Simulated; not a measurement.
# S4Nb2Na2, PBE: a self-consistent calculation at fixed positions

Program: an electronic-structure code (development build), plane waves with its own PAW datasets. The cell matches entry 1538424 of the Crystallography Open Database, at 1.041 times its volume per atom.

## Input

Lengths are in Å, energies in eV and positions fractional. Keys for the starting density, mixing and convergence are left out.

```yaml
crystal:
  lattice:
    - [1.705829, 2.954581, 0.0]
    - [-1.705829, 2.954581, 0.0]
    - [0.0, 0.0, 14.716959]
  atoms:
    - { symbol: S, position: [0.3333, 0.3334, 0.142] }
    - { symbol: S, position: [0.6666, 0.6667, 0.642] }
    - { symbol: S, position: [0.3333, 0.3334, 0.358] }
    - { symbol: S, position: [0.6667, 0.6667, 0.858] }
    - { symbol: Nb, position: [0.0, 0.0, 0.25] }
    - { symbol: Nb, position: [0.0, 0.0, 0.75] }
    - { symbol: Na, position: [0.0, 0.0, 0.0] }
    - { symbol: Na, position: [0.0, 0.0, 0.5] }
kpoints:
  mp_grid: { grid: [6, 6, 2], shift: [0.0, 0.0, 0.0] }
magnetization:
  spin_polarized: false
scf:
  occupations: { method: fermi_dirac }
  lower_state_search: "off"
hamiltonian:
  pseudopotentials: { kind: paw }
  xc: pbe
basis:
  ecutwfc: 420
```

## Result

- Free energy: -15695.5403 eV per cell, -1961.9425 eV per atom (its zero depends on the PAW datasets)
- Energy extrapolated to zero smearing: -15695.5375 eV per cell
- Valence electrons: 68
- k-points at the start of the run: 26
- Spin: not polarised

Electrons near each atom are the smooth valence density's integral over a sphere (radii in Å: S 1.32, Nb 1.40, Na 1.40). The spheres may overlap, only waves up to 11 Å⁻¹ are summed, and the values aren't ionic charges.

| Atom | Electrons |
|---|---|
| S 1 | 5.48 |
| S 2 | 5.48 |
| S 3 | 5.48 |
| S 4 | 5.48 |
| Nb 5 | 11.36 |
| Nb 6 | 11.36 |
| Na 7 | 8.31 |
| Na 8 | 8.31 |

Long-wave Fourier components of the smooth valence density, as its integral over the cell times exp(-iG·r), in electrons:

| h k l | d, Å | Re | Im |
|---|---|---|---|
| 0 0 2 | 7.359 | -10.8 | 0.00 |
| 0 0 4 | 3.679 | 17.7 | 0.00 |
| 0 1 0 | 2.955 | 21.4 | 0.00 |
| 1 0 0 | 2.955 | 21.4 | 0.00 |
| 1 1 0 | 2.955 | 21.4 | 0.00 |
| 0 1 1 | 2.897 | -6.65 | 0.00 |
| 0 1 -1 | 2.897 | 6.65 | 0.00 |
| 1 0 1 | 2.897 | -6.65 | 0.00 |
| 1 0 -1 | 2.897 | 6.65 | 0.00 |
| 1 1 1 | 2.897 | 6.65 | 0.00 |
| 1 1 -1 | 2.897 | -6.65 | 0.00 |
| 0 1 2 | 2.742 | 1.65 | 0.00 |
| 0 1 -2 | 2.742 | 1.65 | 0.00 |
| 1 0 2 | 2.742 | 1.65 | 0.00 |

This state isn't known to be the ground state.
